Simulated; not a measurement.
# Cu3SbSe4, PBE: a self-consistent calculation at fixed positions

Program: an electronic-structure code (development build), plane waves with its own PAW datasets. The cell is strained, with displaced atoms. It was generated, and needn't be a real material.

## Input

Lengths are in Å, energies in eV and positions fractional. Keys for the starting density, mixing and convergence are left out.

```yaml
crystal:
  lattice:
    - [-0.051263, 5.742578, 0.058459]
    - [5.729898, -0.051263, 0.067334]
    - [2.772232, 2.787415, -5.770931]
  atoms:
    - { symbol: Cu, position: [0.452985, 0.490299, 0.016166] }
    - { symbol: Sb, position: [0.997979, 0.997488, 0.965282] }
    - { symbol: Se, position: [0.651728, 0.640669, 0.26774] }
    - { symbol: Se, position: [0.377442, 0.868791, 0.735154] }
    - { symbol: Se, position: [0.082809, 0.097636, 0.271697] }
    - { symbol: Se, position: [0.881939, 0.46933, 0.731173] }
    - { symbol: Cu, position: [0.698462, 0.20821, 0.524447] }
    - { symbol: Cu, position: [0.238731, 0.800209, 0.489645] }
kpoints:
  mp_grid: { grid: [4, 4, 3], shift: [0.5, 0.0, 0.5] }
magnetization:
  spin_polarized: false
scf:
  occupations: { method: fermi_dirac }
  lower_state_search: "off"
hamiltonian:
  pseudopotentials: { kind: paw }
  xc: pbe
basis:
  ecutwfc: 420
```

## Result

- Free energy: -48236.3304 eV per cell, -6029.5413 eV per atom (its zero depends on the PAW datasets)
- Energy extrapolated to zero smearing: -48236.2847 eV per cell
- Valence electrons: 136
- k-points at the start of the run: 24
- Spin: not polarised

Electrons near each atom are the smooth valence density's integral over a sphere (radii in Å: Cu 1.40, Sb 1.40, Se 1.40). The spheres may overlap, only waves up to 11 Å⁻¹ are summed, and the values aren't ionic charges.

| Atom | Electrons |
|---|---|
| Cu 1 | 18.27 |
| Sb 2 | 13.14 |
| Se 3 | 15.09 |
| Se 4 | 15.28 |
| Se 5 | 15.11 |
| Se 6 | 14.96 |
| Cu 7 | 18.50 |
| Cu 8 | 18.75 |

Long-wave Fourier components of the smooth valence density, as its integral over the cell times exp(-iG·r), in electrons:

| h k l | d, Å | Re | Im |
|---|---|---|---|
| 0 0 1 | 5.832 | -11.6 | 2.48 |
| 1 0 0 | 5.193 | -4.35 | -1.52 |
| 0 1 0 | 5.190 | 2.97 | 9.09 |
| 1 0 1 | 5.109 | -0.92 | -4.64 |
| 0 1 1 | 5.094 | -16.1 | -3.46 |
| 1 -1 0 | 4.092 | -2.92 | -9.07 |
| 1 1 1 | 4.019 | -4.88 | -1.08 |
| 1 1 0 | 3.358 | 46.5 | -32.4 |
| 1 -1 1 | 3.353 | 58.4 | -34.5 |
| 1 -1 -1 | 3.346 | 46.7 | 56.0 |
| 1 1 2 | 3.262 | 58.2 | 52.0 |
| 0 1 -1 | 3.253 | -13.5 | 0.34 |
| 1 0 -1 | 3.250 | -2.74 | -3.41 |
| 1 0 2 | 3.189 | -7.25 | 0.44 |

This state isn't known to be the ground state.
